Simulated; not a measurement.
# Cr2Se2, r2SCAN: a self-consistent calculation at fixed positions

Program: an electronic-structure code (development build), plane waves with its own PAW datasets. The cell is a known structure type with other elements put in, at an estimated volume. It was generated, and needn't be a real material.

## Input

Lengths are in Å, energies in eV and positions fractional. Keys for the starting density, mixing and convergence are left out.

```yaml
crystal:
  lattice:
    - [2.70762035, 2.70762035, 0.0]
    - [-2.70762035, 2.70762035, 0.0]
    - [0.0, 0.0, 5.41524071]
  atoms:
    - { symbol: Cr, position: [0.0, 0.0, 0.0], spin: 4.0 }
    - { symbol: Cr, position: [0.5, 0.5, 0.5], spin: 4.0 }
    - { symbol: Se, position: [0.0, 0.0, 0.5] }
    - { symbol: Se, position: [0.5, 0.5, 0.0] }
kpoints:
  mp_grid: { grid: [5, 5, 4], shift: [0.0, 0.0, 0.5] }
magnetization:
  spin_polarized: true
scf:
  occupations: { method: fermi_dirac, width: 0.0592 }
hamiltonian:
  pseudopotentials: { kind: paw }
  xc: r2scan
basis:
  ecutwfc: 500
```

## Result

- Free energy: -17724.3666 eV per cell, -4431.0917 eV per atom (its zero depends on the PAW datasets)
- Energy extrapolated to zero smearing: -17724.3533 eV per cell
- Valence electrons: 60
- k-points at the start of the run: 12
- Spin: collinear
- Total spin moment of the cell: about 8.0 μB

Electrons near each atom are the smooth valence density's integral over a sphere (radii in Å: Cr 1.40, Se 1.40). The spheres may overlap, only waves up to 11 Å⁻¹ are summed, and the values aren't ionic charges. The spin moments are the program's own, from other spheres that don't overlap.

| Atom | Electrons | Spin moment, μB |
|---|---|---|
| Cr 1 | 12.97 | 3.74 |
| Cr 2 | 12.97 | 3.74 |
| Se 3 | 15.18 | -0.11 |
| Se 4 | 15.18 | -0.11 |

Long-wave Fourier components of the smooth valence density, as the integral over the cell of the density times exp(-iG·r), in electrons:

| h k l | d, Å | Re | Im |
|---|---|---|---|
| 0 1 1 | 3.127 | -3.17 | 0.00 |
| 0 1 -1 | 3.127 | -3.17 | 0.00 |
| 1 0 1 | 3.127 | -3.17 | 0.00 |
| 1 0 -1 | 3.127 | -3.17 | 0.00 |
| 0 0 2 | 2.708 | 37.8 | 0.00 |
| 1 1 0 | 2.708 | 37.9 | 0.00 |
| 1 -1 0 | 2.708 | 37.9 | 0.00 |
| 1 1 2 | 1.915 | 27.6 | 0.00 |
| 1 1 -2 | 1.915 | 27.6 | 0.00 |
| 1 -1 2 | 1.915 | 27.6 | 0.00 |
| 1 -1 -2 | 1.915 | 27.6 | 0.00 |
| 0 2 0 | 1.915 | 27.7 | 0.00 |
| 2 0 0 | 1.915 | 27.7 | 0.00 |
| 0 1 3 | 1.633 | -1.93 | 0.00 |

This state isn't known to be the ground state.
